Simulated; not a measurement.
# Be3PS3, PBE: a self-consistent calculation at fixed positions

Program: an electronic-structure code (development build), plane waves with its own PAW datasets. The cell is a known structure type with other elements put in, at an estimated volume. It was generated, and needn't be a real material.

## Input

Lengths are in Å, energies in eV and positions fractional. Keys for the starting density, mixing and convergence are left out.

```yaml
crystal:
  lattice:
    - [5.05177, 0.0, 0.0]
    - [-1.381434, 4.859217, 0.0]
    - [-1.381434, -1.828905, 4.501903]
  atoms:
    - { symbol: Be, position: [0.9957, 0.9957, 0.6088] }
    - { symbol: Be, position: [0.6088, 0.9957, 0.9957] }
    - { symbol: Be, position: [0.9957, 0.6088, 0.9957] }
    - { symbol: P, position: [0.4458, 0.4458, 0.4458] }
    - { symbol: S, position: [0.431, 0.431, 0.067] }
    - { symbol: S, position: [0.067, 0.431, 0.431] }
    - { symbol: S, position: [0.431, 0.067, 0.431] }
kpoints:
  mp_grid: { grid: [4, 4, 4], shift: [0.5, 0.5, 0.5] }
magnetization:
  spin_polarized: false
scf:
  occupations: { method: gaussian, width: 0.0123 }
  lower_state_search: "off"
hamiltonian:
  pseudopotentials: { kind: paw }
  xc: pbe
basis:
  ecutwfc: 420
```

## Result

- Free energy: -3733.3674 eV per cell, -533.3382 eV per atom (its zero depends on the PAW datasets)
- Energy extrapolated to zero smearing: -3733.3670 eV per cell
- Valence electrons: 29
- k-points at the start of the run: 10
- Spin: not polarised

Electrons near each atom are the smooth valence density's integral over a sphere (radii in Å: Be 1.31, P 1.39, S 1.32). The spheres may overlap, only waves up to 11 Å⁻¹ are summed, and the values aren't ionic charges.

| Atom | Electrons |
|---|---|
| Be 1 | 1.23 |
| Be 2 | 1.23 |
| Be 3 | 1.23 |
| P 4 | 6.24 |
| S 5 | 5.68 |
| S 6 | 5.68 |
| S 7 | 5.68 |

Long-wave Fourier components of the smooth valence density, as its integral over the cell times exp(-iG·r), in electrons:

| h k l | d, Å | Re | Im |
|---|---|---|---|
| 0 0 1 | 4.502 | -5.35 | -5.47 |
| 0 1 0 | 4.502 | -5.35 | -5.47 |
| 1 0 0 | 4.502 | -5.35 | -5.47 |
| 0 1 -1 | 4.031 | 1.25 | 0.00 |
| 1 -1 0 | 4.031 | 1.25 | 0.00 |
| 1 0 -1 | 4.031 | 1.25 | 0.00 |
| 1 -1 1 | 3.003 | 2.95 | 0.04 |
| 1 -1 -1 | 3.003 | 2.95 | -0.04 |
| 1 1 -1 | 3.003 | 2.95 | 0.04 |
| 0 1 1 | 2.713 | -2.09 | 2.86 |
| 1 0 1 | 2.713 | -2.09 | 2.86 |
| 1 1 0 | 2.713 | -2.09 | 2.86 |
| 0 1 -2 | 2.408 | -2.37 | -2.01 |
| 0 2 -1 | 2.408 | -2.37 | 2.01 |

This state isn't known to be the ground state.
